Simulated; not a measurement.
# LuO, a composed functional: a self-consistent calculation at fixed positions

Program: an electronic-structure code (development build), plane waves with its own PAW datasets. The cell is a known structure type with other elements put in, at an estimated volume. It was generated, and needn't be a real material.

## Input

Lengths are in Å, energies in eV and positions fractional. Keys for the starting density, mixing and convergence are left out.

```yaml
crystal:
  lattice:
    - [0.0, 2.391666, 2.391666]
    - [2.391666, 0.0, 2.391666]
    - [2.391666, 2.391666, 0.0]
  atoms:
    - { symbol: Lu, position: [0.0, 0.0, 0.0] }
    - { symbol: O, position: [0.5, 0.5, 0.5] }
kpoints:
  mp_grid: { grid: [4, 4, 4], shift: [0, 0, 0] }
magnetization:
  spin_polarized: false
scf:
  occupations: { method: gaussian, width: 0.0208 }
hamiltonian:
  pseudopotentials: { kind: paw }
  xc:
    exchange: pbe
    correlation: pbe
    exx: [{ coeff: 0.248, omega: 1.129 }, { coeff: 0.128 }]
basis:
  ecutwfc: 420
```

## Result

The hybrid ran on the mesh above. Its free energy and density were then corrected to a 6×6×6 mesh, by adding the change that a PBE run showed between the two meshes.

- Free energy: -15300.7942 eV per cell, -7650.3971 eV per atom (its zero depends on the PAW datasets)
- Valence electrons: 31
- k-points at the start of the run: 8
- Spin: not polarised

Electrons near each atom are the smooth valence density's integral over a sphere (radii in Å: Lu 1.40, O 0.95). The spheres may overlap, only waves up to 11 Å⁻¹ are summed, and the values aren't ionic charges.

| Atom | Electrons |
|---|---|
| Lu 1 | 23.06 |
| O 2 | 5.69 |

Long-wave Fourier components of the smooth valence density, as the integral over the cell of the density times exp(-iG·r), in electrons:

| h k l | d, Å | Re | Im |
|---|---|---|---|
| 1 1 1 | 2.762 | 12.1 | 0.00 |
| 0 0 1 | 2.762 | 12.1 | 0.00 |
| 0 1 0 | 2.762 | 12.1 | 0.00 |
| 1 0 0 | 2.762 | 12.1 | 0.00 |
| 0 1 1 | 2.392 | 18.5 | 0.00 |
| 1 0 1 | 2.392 | 18.5 | 0.00 |
| 1 1 0 | 2.392 | 18.5 | 0.00 |
| 1 2 1 | 1.691 | 12.6 | 0.00 |
| 2 1 1 | 1.691 | 12.6 | 0.00 |
| 0 1 -1 | 1.691 | 12.6 | 0.00 |
| 1 0 -1 | 1.691 | 12.6 | 0.00 |
| 1 1 2 | 1.691 | 12.6 | 0.00 |
| 1 -1 0 | 1.691 | 12.6 | 0.00 |
| 1 2 2 | 1.442 | 6.39 | 0.00 |

This state isn't known to be the ground state.
